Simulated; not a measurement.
# Ni3In3Gd3, PBE: a self-consistent calculation at fixed positions

Program: an electronic-structure code (development build), plane waves with its own PAW datasets. The cell is a known structure type with other elements put in, then strained and with its atoms displaced. It was generated, and needn't be a real material.

## Input

Lengths are in Å, energies in eV and positions fractional. Keys for the starting density, mixing and convergence are left out.

```yaml
crystal:
  lattice:
    - [3.742173, 6.191004, 0.120038]
    - [-3.648853, 6.137126, -0.033958]
    - [0.079652, 0.025706, 3.844363]
  atoms:
    - { symbol: Ni, position: [0.996262, 0.942523, 0.530432] }
    - { symbol: In, position: [0.293786, 0.716975, 0.995429] }
    - { symbol: In, position: [0.80185, 0.972087, 0.02304] }
    - { symbol: In, position: [0.957881, 0.268405, 0.953495] }
    - { symbol: Gd, position: [0.573007, 0.406081, 0.504055] }
    - { symbol: Gd, position: [0.39927, 0.009693, 0.479503] }
    - { symbol: Gd, position: [0.941816, 0.568185, 0.524588] }
    - { symbol: Ni, position: [0.333473, 0.310807, 0.93656] }
    - { symbol: Ni, position: [0.648041, 0.697819, 0.981077] }
kpoints:
  mp_grid: { grid: [3, 3, 5], shift: [0.5, 0.0, 0.0] }
magnetization:
  spin_polarized: false
scf:
  occupations: { method: fermi_dirac }
  lower_state_search: "off"
hamiltonian:
  pseudopotentials: { kind: paw }
  xc: pbe
basis:
  ecutwfc: 420
```

## Result

- Free energy: -62290.0295 eV per cell, -6921.1144 eV per atom (its zero depends on the PAW datasets)
- Energy extrapolated to zero smearing: -62288.8069 eV per cell
- Valence electrons: 147
- k-points at the start of the run: 23
- Spin: not polarised

Electrons near each atom are the smooth valence density's integral over a sphere (radii in Å: Ni 1.38, In 1.40, Gd 1.40). The spheres may overlap, only waves up to 11 Å⁻¹ are summed, and the values aren't ionic charges.

| Atom | Electrons |
|---|---|
| Ni 1 | 17.87 |
| In 2 | 11.70 |
| In 3 | 11.86 |
| In 4 | 11.74 |
| Gd 5 | 16.02 |
| Gd 6 | 15.96 |
| Gd 7 | 16.09 |
| Ni 8 | 17.58 |
| Ni 9 | 17.83 |

Long-wave Fourier components of the smooth valence density, as its integral over the cell times exp(-iG·r), in electrons:

| h k l | d, Å | Re | Im |
|---|---|---|---|
| 1 0 0 | 6.376 | -2.21 | 5.40 |
| 0 1 0 | 6.295 | -0.06 | 4.92 |
| 1 1 0 | 6.163 | -2.88 | -0.46 |
| 0 0 1 | 3.842 | 3.36 | 12.8 |
| 1 -1 0 | 3.693 | 24.1 | -9.57 |
| 2 1 0 | 3.613 | 17.0 | 7.81 |
| 1 2 0 | 3.569 | 20.0 | 7.64 |
| 1 0 1 | 3.354 | -9.85 | 2.49 |
| 0 1 -1 | 3.322 | -13.1 | 5.12 |
| 1 1 1 | 3.280 | -10.6 | -4.65 |
| 1 1 -1 | 3.241 | -7.82 | -1.28 |
| 0 1 1 | 3.239 | -4.60 | -4.61 |
| 1 0 -1 | 3.230 | -14.9 | -4.13 |
| 2 0 0 | 3.188 | 15.1 | 21.6 |

This state isn't known to be the ground state.
